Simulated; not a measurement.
# Ni2Si2, HSE06: a self-consistent calculation at fixed positions

Program: an electronic-structure code (development build), plane waves with its own PAW datasets. The cell is a crystal's, with a point defect. It was generated, and needn't be a real material.

## Input

Lengths are in Å, energies in eV and positions fractional. Keys for the starting density, mixing and convergence are left out.

```yaml
crystal:
  lattice:
    - [0.043505, 3.905774, -0.053138]
    - [3.911521, 0.043505, 0.0184]
    - [1.95547, 2.0383, -4.680934]
  atoms:
    - { symbol: Ni, position: [0.762403, 0.217571, 0.508161] }
    - { symbol: Ni, position: [0.254632, 0.746218, 0.505393] }
    - { symbol: Si, position: [0.345824, 0.369514, 0.28323] }
    - { symbol: Si, position: [0.639168, 0.595045, 0.751109] }
kpoints:
  mp_grid: { grid: [3, 3, 2], shift: [0, 0, 0] }
magnetization:
  spin_polarized: false
scf:
  occupations: { method: fermi_dirac }
hamiltonian:
  pseudopotentials: { kind: paw }
  xc: hse06
basis:
  ecutwfc: 420
```

## Result

The hybrid ran on the mesh above. Its free energy and density were then corrected to a 5×5×4 mesh, by adding the change that a PBE run showed between the two meshes.

- Free energy: -12947.4773 eV per cell, -3236.8693 eV per atom (its zero depends on the PAW datasets)
- Valence electrons: 44
- k-points at the start of the run: 10
- Spin: not polarised

Electrons near each atom are the smooth valence density's integral over a sphere (radii in Å: Ni 1.38, Si 1.40). The spheres may overlap, only waves up to 11 Å⁻¹ are summed, and the values aren't ionic charges.

| Atom | Electrons |
|---|---|
| Ni 1 | 18.10 |
| Ni 2 | 18.09 |
| Si 3 | 3.74 |
| Si 4 | 3.53 |

Long-wave Fourier components of the smooth valence density, as its integral over the cell times exp(-iG·r), in electrons:

| h k l | d, Å | Re | Im |
|---|---|---|---|
| 0 0 1 | 4.662 | -32.2 | 1.40 |
| 1 0 1 | 3.637 | -3.31 | 0.24 |
| 0 1 0 | 3.619 | 0.27 | 0.03 |
| 0 1 1 | 3.594 | -4.12 | -0.17 |
| 1 0 0 | 3.566 | -1.07 | -0.14 |
| 1 1 1 | 2.794 | -24.7 | -0.37 |
| 1 -1 0 | 2.732 | -23.9 | 4.23 |
| 1 0 2 | 2.465 | 1.81 | -0.26 |
| 0 1 -1 | 2.445 | -1.66 | -0.23 |
| 0 1 2 | 2.422 | 2.52 | -0.03 |
| 1 1 2 | 2.410 | 24.0 | -0.61 |
| 1 0 -1 | 2.400 | 0.30 | 0.12 |
| 1 -1 1 | 2.385 | 23.3 | -4.99 |
| 1 1 0 | 2.384 | 23.8 | 1.43 |

This state isn't known to be the ground state.
